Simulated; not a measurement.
# GdSe, a composed functional: a self-consistent calculation at fixed positions

Program: an electronic-structure code (development build), plane waves with its own PAW datasets. The cell matches entry 9008640 of the Crystallography Open Database, at 1.031 times its volume per atom.

## Input

Lengths are in Å, energies in eV and positions fractional. Keys for the starting density, mixing and convergence are left out.

```yaml
crystal:
  lattice:
    - [0.0, 2.915351, 2.915351]
    - [2.915351, 0.0, 2.915351]
    - [2.915351, 2.915351, 0.0]
  atoms:
    - { symbol: Gd, position: [0.0, 0.0, 0.0], spin: 7.0 }
    - { symbol: Se, position: [0.5, 0.5, 0.5] }
kpoints:
  mp_grid: { grid: [5, 5, 5], shift: [0, 0, 0] }
magnetization:
  spin_polarized: true
scf:
  occupations: { method: gaussian, width: 0.2275 }
hamiltonian:
  pseudopotentials: { kind: paw }
  xc: { preset: r2scan0, exx: 0.264 }
basis:
  ecutwfc: 500
```

## Result

- Free energy: -14825.5673 eV per cell, -7412.7836 eV per atom (its zero depends on the PAW datasets)
- Energy extrapolated to zero smearing: -14825.5649 eV per cell
- Valence electrons: 34
- k-points at the start of the run: 10
- Spin: collinear
- Total spin moment of the cell: about 7.2 μB

Electrons near each atom are the smooth valence density's integral over a sphere (radii in Å: Gd 1.40, Se 1.40). The spheres may overlap, only waves up to 11 Å⁻¹ are summed, and the values aren't ionic charges. The spin moments are the program's own, from other spheres that don't overlap.

| Atom | Electrons | Spin moment, μB |
|---|---|---|
| Gd 1 | 15.68 | 7.11 |
| Se 2 | 15.29 | -0.03 |

Long-wave Fourier components of the smooth valence density, as its integral over the cell times exp(-iG·r), in electrons:

| h k l | d, Å | Re | Im |
|---|---|---|---|
| 0 0 1 | 3.366 | -0.39 | 0.00 |
| 0 1 0 | 3.366 | -0.39 | 0.00 |
| 1 0 0 | 3.366 | -0.39 | 0.00 |
| 1 1 1 | 3.366 | -0.39 | 0.00 |
| 0 1 1 | 2.915 | 20.8 | 0.00 |
| 1 0 1 | 2.915 | 20.8 | 0.00 |
| 1 1 0 | 2.915 | 20.8 | 0.00 |
| 0 1 -1 | 2.062 | 14.8 | 0.00 |
| 1 0 -1 | 2.062 | 14.8 | 0.00 |
| 1 1 2 | 2.062 | 14.8 | 0.00 |
| 1 -1 0 | 2.062 | 14.8 | 0.00 |
| 1 2 1 | 2.062 | 14.8 | 0.00 |
| 2 1 1 | 2.062 | 14.8 | 0.00 |
| 1 1 -1 | 1.758 | -1.52 | 0.00 |

This state isn't known to be the ground state.
